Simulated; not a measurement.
# Fe5Y, r2SCAN with spin-orbit coupling: a self-consistent calculation at fixed positions

Program: an electronic-structure code (development build), plane waves with its own PAW datasets. The cell is strained, with displaced atoms. It was generated, and needn't be a real material.

## Input

Lengths are in Å, energies in eV and positions fractional. Keys for the starting density, mixing and convergence are left out.

```yaml
crystal:
  lattice:
    - [2.47917, 4.265163, 0.05261]
    - [-2.366471, 4.200096, -0.02773]
    - [0.066977, 0.011975, 4.146239]
  atoms:
    - { symbol: Fe, position: [0.465689, 0.613551, 0.497099], spin: 4, spin_axis: [0.5025, 0.86451, 0.01066] }
    - { symbol: Fe, position: [0.422579, 0.071935, 0.488677], spin: 4, spin_axis: [0.5025, 0.86451, 0.01066] }
    - { symbol: Fe, position: [0.963118, 0.520494, 0.501201], spin: 4, spin_axis: [0.5025, 0.86451, 0.01066] }
    - { symbol: "Y", position: [0.005786, 0.024131, 0.989463] }
    - { symbol: Fe, position: [0.275954, 0.395155, 0.987675], spin: 4, spin_axis: [0.5025, 0.86451, 0.01066] }
    - { symbol: Fe, position: [0.729514, 0.607642, 0.982613], spin: 4, spin_axis: [0.5025, 0.86451, 0.01066] }
kpoints:
  mp_grid: { grid: [4, 4, 4], shift: [0.0, 0.5, 0.5] }
magnetization:
  noncollinear: true
  spin_orbit: true
scf:
  occupations: { method: gaussian, width: 0.0221 }
hamiltonian:
  pseudopotentials: { kind: paw_fr }
  xc: r2scan
basis:
  ecutwfc: 500
```

## Result

- Free energy: -26275.7094 eV per cell, -4379.2849 eV per atom (its zero depends on the PAW datasets)
- Energy extrapolated to zero smearing: -26275.7088 eV per cell
- Valence electrons: 91
- k-points at the start of the run: 64
- Spin: spinor wavefunctions
- Total spin moment of the cell: about (5.8, 10.0, 0.1) μB

Electrons near each atom are the smooth valence density's integral over a sphere (radii in Å: Fe 1.40, Y 1.40). The spheres may overlap, only waves up to 11 Å⁻¹ are summed, and the values aren't ionic charges. The spin moments are the program's own, under a smooth weight round each atom that overlaps its neighbours', so an atom can show some of a neighbour's spin and they needn't add up to the total.

| Atom | Electrons | Spin moment (x, y, z), μB |
|---|---|---|
| Fe 1 | 16.10 | 1.25, 2.14, 0.03 |
| Fe 2 | 16.08 | 1.27, 2.18, 0.03 |
| Fe 3 | 16.28 | 1.20, 2.06, 0.03 |
| Y 4 | 9.15 | -0.13, -0.22, 0.00 |
| Fe 5 | 15.95 | 1.27, 2.19, 0.03 |
| Fe 6 | 16.16 | 1.19, 2.05, 0.03 |

Long-wave Fourier components of the smooth valence density, as its integral over the cell times exp(-iG·r), in electrons:

| h k l | d, Å | Re | Im |
|---|---|---|---|
| 1 0 0 | 4.252 | -8.41 | -6.27 |
| 1 1 0 | 4.231 | -21.1 | -9.33 |
| 0 1 0 | 4.156 | -25.1 | 3.71 |
| 0 0 1 | 4.144 | -6.16 | 1.89 |
| 1 0 1 | 3.015 | 11.4 | 6.12 |
| 0 1 -1 | 2.973 | -2.57 | -2.61 |
| 1 1 1 | 2.969 | 6.74 | 6.21 |
| 1 1 -1 | 2.953 | 6.24 | 6.57 |
| 1 0 -1 | 2.923 | 12.7 | 3.93 |
| 0 1 1 | 2.898 | -3.44 | -6.48 |
| 2 1 0 | 2.466 | 12.2 | 2.87 |
| 1 -1 0 | 2.421 | 9.08 | -3.21 |
| 1 2 0 | 2.410 | 19.4 | 11.0 |
| 2 1 1 | 2.139 | 29.4 | -4.19 |

This state isn't known to be the ground state.
